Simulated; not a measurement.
# Cr4Na8F16, a composed functional: a self-consistent calculation at fixed positions

Program: an electronic-structure code (development build), plane waves with its own PAW datasets. The cell is a slab in vacuum. It was generated, and needn't be a real material.

## Input

Lengths are in Å, energies in eV and positions fractional. Keys for the starting density, mixing and convergence are left out.

```yaml
crystal:
  lattice:
    - [9.735425, 0.0, 0.0]
    - [0.109569, -3.297873, 0.0]
    - [0.0, 0.0, 23.342768]
  atoms:
    - { symbol: Cr, position: [0.99597, 0.999234, 0.006127], spin: 3.0 }
    - { symbol: Cr, position: [0.990007, 0.962719, 0.239304], spin: 3.0 }
    - { symbol: Cr, position: [0.490739, 0.951713, 0.121053], spin: 3.0 }
    - { symbol: Cr, position: [0.481409, 0.903016, 0.355109], spin: 3.0 }
    - { symbol: Na, position: [0.170803, 0.496751, 0.106687], spin: 0.0 }
    - { symbol: Na, position: [0.174958, 0.468187, 0.335731], spin: 0.0 }
    - { symbol: Na, position: [0.682437, 0.456891, 0.024445], spin: 0.0 }
    - { symbol: Na, position: [0.678392, 0.429336, 0.250949], spin: 0.0 }
    - { symbol: Na, position: [0.811559, 0.447598, 0.140229], spin: 0.0 }
    - { symbol: Na, position: [0.814255, 0.399238, 0.367771], spin: 0.0 }
    - { symbol: Na, position: [0.307958, 0.470302, 0.219712], spin: 0.0 }
    - { symbol: Na, position: [0.300503, 0.423335, 0.448439], spin: 0.0 }
    - { symbol: F, position: [0.454695, 0.56133, 0.071008], spin: 0.0 }
    - { symbol: F, position: [0.444656, 0.497851, 0.296546], spin: 0.0 }
    - { symbol: F, position: [0.95884, 0.424435, 0.059511], spin: 0.0 }
    - { symbol: F, position: [0.929924, 0.374798, 0.291767], spin: 0.0 }
    - { symbol: F, position: [0.544551, 0.403329, 0.176401], spin: 0.0 }
    - { symbol: F, position: [0.530404, 0.344531, 0.404118], spin: 0.0 }
    - { symbol: F, position: [0.03914, 0.519001, 0.183012], spin: 0.0 }
    - { symbol: F, position: [0.036966, 0.475452, 0.412235], spin: 0.0 }
    - { symbol: F, position: [0.189618, 0.982645, 0.041903], spin: 0.0 }
    - { symbol: F, position: [0.18114, 0.942564, 0.265841], spin: 0.0 }
    - { symbol: F, position: [0.690404, 0.977064, 0.092343], spin: 0.0 }
    - { symbol: F, position: [0.681382, 0.940269, 0.317977], spin: 0.0 }
    - { symbol: F, position: [0.797174, 0.928862, 0.204667], spin: 0.0 }
    - { symbol: F, position: [0.791395, 0.898351, 0.434897], spin: 0.0 }
    - { symbol: F, position: [0.299671, 0.940428, 0.15075], spin: 0.0 }
    - { symbol: F, position: [0.293342, 0.926376, 0.383472], spin: 0.0 }
kpoints:
  mp_grid: { grid: [2, 6, 1], shift: [0.5, 0.0, 0.0] }
magnetization:
  spin_polarized: true
scf:
  occupations: { method: fermi_dirac }
hamiltonian:
  pseudopotentials: { kind: paw }
  xc: { exchange: r2scan, correlation: pbe }
basis:
  ecutwfc: 500
```

## Result

- Free energy: -38419.3136 eV per cell, -1372.1183 eV per atom (its zero depends on the PAW datasets)
- Energy extrapolated to zero smearing: -38419.1966 eV per cell
- Valence electrons: 240
- k-points at the start of the run: 6
- Spin: collinear

Electrons near each atom are the smooth valence density's integral over a sphere (radii in Å: Cr 1.40, Na 1.40, F 0.96). The spheres may overlap, only waves up to 11 Å⁻¹ are summed, and the values aren't ionic charges. The spin moments are the program's own, from other spheres that don't overlap.

| Atom | Electrons | Spin moment, μB |
|---|---|---|
| Cr 1 | 13.10 | 3.15 |
| Cr 2 | 13.48 | 2.95 |
| Cr 3 | 13.71 | 2.77 |
| Cr 4 | 13.44 | 2.88 |
| Na 5 | 8.49 | 0.00 |
| Na 6 | 8.42 | 0.00 |
| Na 7 | 8.25 | 0.01 |
| Na 8 | 8.47 | 0.00 |
| Na 9 | 8.42 | 0.00 |
| Na 10 | 8.44 | 0.00 |
| Na 11 | 8.41 | 0.00 |
| Na 12 | 8.24 | 0.00 |
| F 13 | 6.81 | 0.04 |
| F 14 | 6.78 | 0.02 |
| F 15 | 6.79 | 0.04 |
| F 16 | 6.79 | 0.04 |
| F 17 | 6.77 | 0.03 |
| F 18 | 6.76 | 0.02 |
| F 19 | 6.78 | 0.03 |
| F 20 | 6.67 | -0.09 |
| F 21 | 6.75 | 0.03 |
| F 22 | 6.80 | 0.01 |
| F 23 | 6.78 | 0.01 |
| F 24 | 6.76 | 0.00 |
| F 25 | 6.79 | 0.01 |
| F 26 | 6.59 | -0.35 |
| F 27 | 6.79 | 0.01 |
| F 28 | 6.80 | 0.01 |

Long-wave Fourier components of the smooth valence density, as its integral over the cell times exp(-iG·r), in electrons:

| h k l | d, Å | Re | Im |
|---|---|---|---|
| 0 0 1 | 23.343 | 26.9 | -161 |
| 0 0 2 | 11.671 | -19.2 | -6.75 |
| 1 0 0 | 9.730 | 1.85 | -0.38 |
| 1 0 1 | 8.981 | 11.5 | 10.5 |
| 1 0 -1 | 8.981 | 12.9 | 1.58 |
| 0 0 3 | 7.781 | 22.0 | -42.8 |
| 1 0 2 | 7.474 | 5.80 | -2.84 |
| 1 0 -2 | 7.474 | 1.01 | 0.87 |
| 1 0 3 | 6.077 | 2.50 | 24.4 |
| 1 0 -3 | 6.077 | 12.4 | -17.2 |
| 0 0 4 | 5.836 | -15.5 | -9.65 |
| 1 0 4 | 5.005 | 40.5 | 11.9 |
| 1 0 -4 | 5.005 | 37.6 | -1.14 |
| 2 0 0 | 4.865 | 7.67 | 1.46 |

This state isn't known to be the ground state.
